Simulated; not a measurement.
# Pb2CoTeO6, PBE: a self-consistent calculation at fixed positions

Program: an electronic-structure code (development build), plane waves with its own PAW datasets. The cell is strained, with displaced atoms. It was generated, and needn't be a real material.

## Input

Lengths are in Å, energies in eV and positions fractional. Keys for the starting density, mixing and convergence are left out.

```yaml
crystal:
  lattice:
    - [-2.737557, 2.784175, 3.87984]
    - [2.820188, -2.72999, 3.899961]
    - [2.799869, 2.792302, -3.841514]
  atoms:
    - { symbol: Pb, position: [0.278768, 0.792038, 0.531871] }
    - { symbol: Pb, position: [0.771431, 0.249913, 0.517434] }
    - { symbol: Co, position: [0.982575, 0.001059, 0.001575] }
    - { symbol: Te, position: [0.515053, 0.513795, 0.015834] }
    - { symbol: O, position: [0.267639, 0.269398, 0.512912] }
    - { symbol: O, position: [0.229576, 0.725044, 0.975353] }
    - { symbol: O, position: [0.74057, 0.756461, 0.503475] }
    - { symbol: O, position: [0.740274, 0.244541, 0.966401] }
    - { symbol: O, position: [0.249009, 0.30315, 0.048892] }
    - { symbol: O, position: [0.752495, 0.744879, 0.999178] }
kpoints:
  mp_grid: { grid: [4, 4, 5], shift: [0.0, 0.0, 0.0] }
magnetization:
  spin_polarized: false
scf:
  occupations: { method: tetrahedron }
  lower_state_search: "off"
hamiltonian:
  pseudopotentials: { kind: paw }
  xc: pbe
basis:
  ecutwfc: 420
```

## Result

- Free energy: -39316.8747 eV per cell, -3931.6875 eV per atom (its zero depends on the PAW datasets)
- Valence electrons: 97
- k-points at the start of the run: 42
- Spin: not polarised

Electrons near each atom are the smooth valence density's integral over a sphere (radii in Å: Pb 1.40, Co 1.39, Te 1.40, O 0.95). The spheres may overlap, only waves up to 11 Å⁻¹ are summed, and the values aren't ionic charges.

| Atom | Electrons |
|---|---|
| Pb 1 | 11.82 |
| Pb 2 | 11.81 |
| Co 3 | 17.20 |
| Te 4 | 15.14 |
| O 5 | 5.67 |
| O 6 | 5.71 |
| O 7 | 5.72 |
| O 8 | 5.75 |
| O 9 | 5.67 |
| O 10 | 5.78 |

Long-wave Fourier components of the smooth valence density, as its integral over the cell times exp(-iG·r), in electrons:

| h k l | d, Å | Re | Im |
|---|---|---|---|
| 0 1 0 | 4.600 | 2.25 | 0.83 |
| 1 0 0 | 4.561 | 1.64 | 2.76 |
| 1 0 -1 | 4.510 | 5.02 | 1.86 |
| 0 1 -1 | 4.503 | -0.26 | -0.04 |
| 0 0 1 | 4.002 | 16.4 | 2.51 |
| 1 -1 0 | 3.914 | 16.2 | 4.02 |
| 1 1 -1 | 3.889 | 16.5 | 2.68 |
| 1 1 0 | 2.824 | 25.3 | -0.35 |
| 1 -1 -1 | 2.809 | 24.9 | 7.09 |
| 1 -1 1 | 2.788 | 25.6 | -3.71 |
| 0 2 -1 | 2.766 | 25.5 | -1.87 |
| 1 1 -2 | 2.755 | 25.4 | -0.78 |
| 2 0 -1 | 2.752 | 25.1 | -1.42 |
| 0 1 1 | 2.425 | -0.43 | 2.41 |

This state isn't known to be the ground state.
